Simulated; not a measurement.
# Te2OsSc6, PBE: a self-consistent calculation at fixed positions

Program: an electronic-structure code (development build), plane waves with its own PAW datasets. The cell is a slab in vacuum. It was generated, and needn't be a real material.

## Input

Lengths are in Å, energies in eV and positions fractional. Keys for the starting density, mixing and convergence are left out.

```yaml
crystal:
  lattice:
    - [7.703795, 0.0, 0.0]
    - [0.078039, 3.863005, 0.0]
    - [0.0, 0.0, 17.931615]
  atoms:
    - { symbol: Te, position: [0.438044, 0.985851, 0.159592] }
    - { symbol: Te, position: [0.937472, 0.121828, 0.286377] }
    - { symbol: Os, position: [0.934099, 0.494133, 0.04826] }
    - { symbol: Sc, position: [0.602303, 0.508163, 0.264017] }
    - { symbol: Sc, position: [0.149847, 0.492059, 0.166553] }
    - { symbol: Sc, position: [0.548777, 0.523641, 0.029486] }
    - { symbol: Sc, position: [0.820251, 0.067305, 0.143888] }
    - { symbol: Sc, position: [0.272772, 0.066091, 0.326812] }
    - { symbol: Sc, position: [0.200041, 0.001815, 0.042217] }
kpoints:
  mp_grid: { grid: [3, 5, 1], shift: [0.0, 0.5, 0.0] }
magnetization:
  spin_polarized: false
scf:
  occupations: { method: fermi_dirac }
  lower_state_search: "off"
hamiltonian:
  pseudopotentials: { kind: paw }
  xc: pbe
basis:
  ecutwfc: 420
```

## Result

- Free energy: -38159.2464 eV per cell, -4239.9163 eV per atom (its zero depends on the PAW datasets)
- Energy extrapolated to zero smearing: -38159.0669 eV per cell
- Valence electrons: 114
- k-points at the start of the run: 8
- Spin: not polarised

Electrons near each atom are the smooth valence density's integral over a sphere (radii in Å: Te 1.40, Os 1.40, Sc 1.40). The spheres may overlap, only waves up to 11 Å⁻¹ are summed, and the values aren't ionic charges.

| Atom | Electrons |
|---|---|
| Te 1 | 14.29 |
| Te 2 | 14.27 |
| Os 3 | 14.72 |
| Sc 4 | 9.44 |
| Sc 5 | 9.64 |
| Sc 6 | 9.34 |
| Sc 7 | 9.72 |
| Sc 8 | 9.39 |
| Sc 9 | 9.59 |

Long-wave Fourier components of the smooth valence density, as its integral over the cell times exp(-iG·r), in electrons:

| h k l | d, Å | Re | Im |
|---|---|---|---|
| 0 0 1 | 17.932 | 47.1 | -76.2 |
| 0 0 2 | 8.966 | -12.4 | -33.0 |
| 1 0 0 | 7.702 | 7.86 | -3.31 |
| 1 0 1 | 7.077 | 1.21 | -3.31 |
| 1 0 -1 | 7.077 | 5.16 | 4.67 |
| 0 0 3 | 5.977 | 11.7 | -7.53 |
| 1 0 2 | 5.842 | 3.87 | -0.71 |
| 1 0 -2 | 5.842 | 2.22 | -1.90 |
| 1 0 3 | 4.722 | 4.49 | -4.22 |
| 1 0 -3 | 4.722 | 15.0 | 4.71 |
| 0 0 4 | 4.483 | 7.23 | -24.8 |
| 1 0 4 | 3.874 | 4.57 | -5.84 |
| 1 0 -4 | 3.874 | -0.71 | 23.7 |
| 0 1 0 | 3.863 | 6.89 | -12.5 |

This state isn't known to be the ground state.
